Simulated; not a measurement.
# Sr6Ga2N6, r2SCAN: a self-consistent calculation at fixed positions

Program: an electronic-structure code (development build), plane waves with its own PAW datasets. The cell is a slab in vacuum. It was generated, and needn't be a real material.

## Input

Lengths are in Å, energies in eV and positions fractional. Keys for the starting density, mixing and convergence are left out.

```yaml
crystal:
  lattice:
    - [7.414801, 0.0, 0.0]
    - [-3.742364, -6.455971, 0.0]
    - [0.0, 0.0, 19.88908677]
  atoms:
    - { symbol: Sr, position: [0.273889, 0.350165, 0.43905242] }
    - { symbol: Sr, position: [0.360528, 0.079521, 0.57387321] }
    - { symbol: Sr, position: [0.085891, 0.714873, 0.43733743] }
    - { symbol: Sr, position: [0.737879, 0.668153, 0.56983468] }
    - { symbol: Sr, position: [0.6418, 0.933633, 0.43780147] }
    - { symbol: Sr, position: [0.924894, 0.287729, 0.56917328] }
    - { symbol: Ga, position: [0.656113, 0.341786, 0.42612679] }
    - { symbol: Ga, position: [0.358074, 0.661155, 0.56365838] }
    - { symbol: "N", position: [0.399926, 0.095773, 0.43164747] }
    - { symbol: "N", position: [0.102675, 0.683571, 0.56257753] }
    - { symbol: "N", position: [0.700639, 0.623485, 0.43353339] }
    - { symbol: "N", position: [0.607438, 0.887247, 0.57190307] }
    - { symbol: "N", position: [0.928344, 0.315412, 0.43319815] }
    - { symbol: "N", position: [0.3162, 0.386092, 0.56402499] }
kpoints:
  mp_grid: { grid: [3, 3, 1], shift: [0.5, 0.5, 0.0] }
magnetization:
  spin_polarized: false
scf:
  occupations: { method: fermi_dirac }
hamiltonian:
  pseudopotentials: { kind: paw }
  xc: r2scan
basis:
  ecutwfc: 500
```

## Result

- Free energy: -31226.7272 eV per cell, -2230.4805 eV per atom (its zero depends on the PAW datasets)
- Energy extrapolated to zero smearing: -31226.7252 eV per cell
- Valence electrons: 116
- k-points at the start of the run: 5
- Spin: not polarised

Electrons near each atom are the smooth valence density's integral over a sphere (radii in Å: Sr 1.40, Ga 1.40, N 1.02). The spheres may overlap, only waves up to 11 Å⁻¹ are summed, and the values aren't ionic charges.

| Atom | Electrons |
|---|---|
| Sr 1 | 8.19 |
| Sr 2 | 8.10 |
| Sr 3 | 8.14 |
| Sr 4 | 8.21 |
| Sr 5 | 8.13 |
| Sr 6 | 8.11 |
| Ga 7 | 12.60 |
| Ga 8 | 13.05 |
| N 9 | 4.79 |
| N 10 | 4.75 |
| N 11 | 4.71 |
| N 12 | 4.90 |
| N 13 | 4.70 |
| N 14 | 4.79 |

Long-wave Fourier components of the smooth valence density, as the integral over the cell of the density times exp(-iG·r), in electrons:

| h k l | d, Å | Re | Im |
|---|---|---|---|
| 0 0 1 | 19.889 | -104 | 0.58 |
| 0 0 2 | 9.944 | 72.9 | -0.81 |
| 0 0 3 | 6.630 | -30.9 | 0.54 |
| 0 1 0 | 6.456 | -14.0 | 0.71 |
| 1 -1 0 | 6.445 | -10.2 | 1.60 |
| 1 0 0 | 6.415 | -14.7 | -0.18 |
| 0 1 1 | 6.141 | 4.73 | -0.30 |
| 0 1 -1 | 6.141 | 20.9 | -1.64 |
| 1 -1 1 | 6.131 | 0.78 | -0.75 |
| 1 -1 -1 | 6.131 | 17.5 | -2.97 |
| 1 0 1 | 6.105 | 20.0 | 0.24 |
| 1 0 -1 | 6.105 | 6.26 | 0.85 |
| 0 1 2 | 5.415 | 4.80 | 0.71 |
| 0 1 -2 | 5.415 | -23.8 | 2.54 |

This state isn't known to be the ground state.
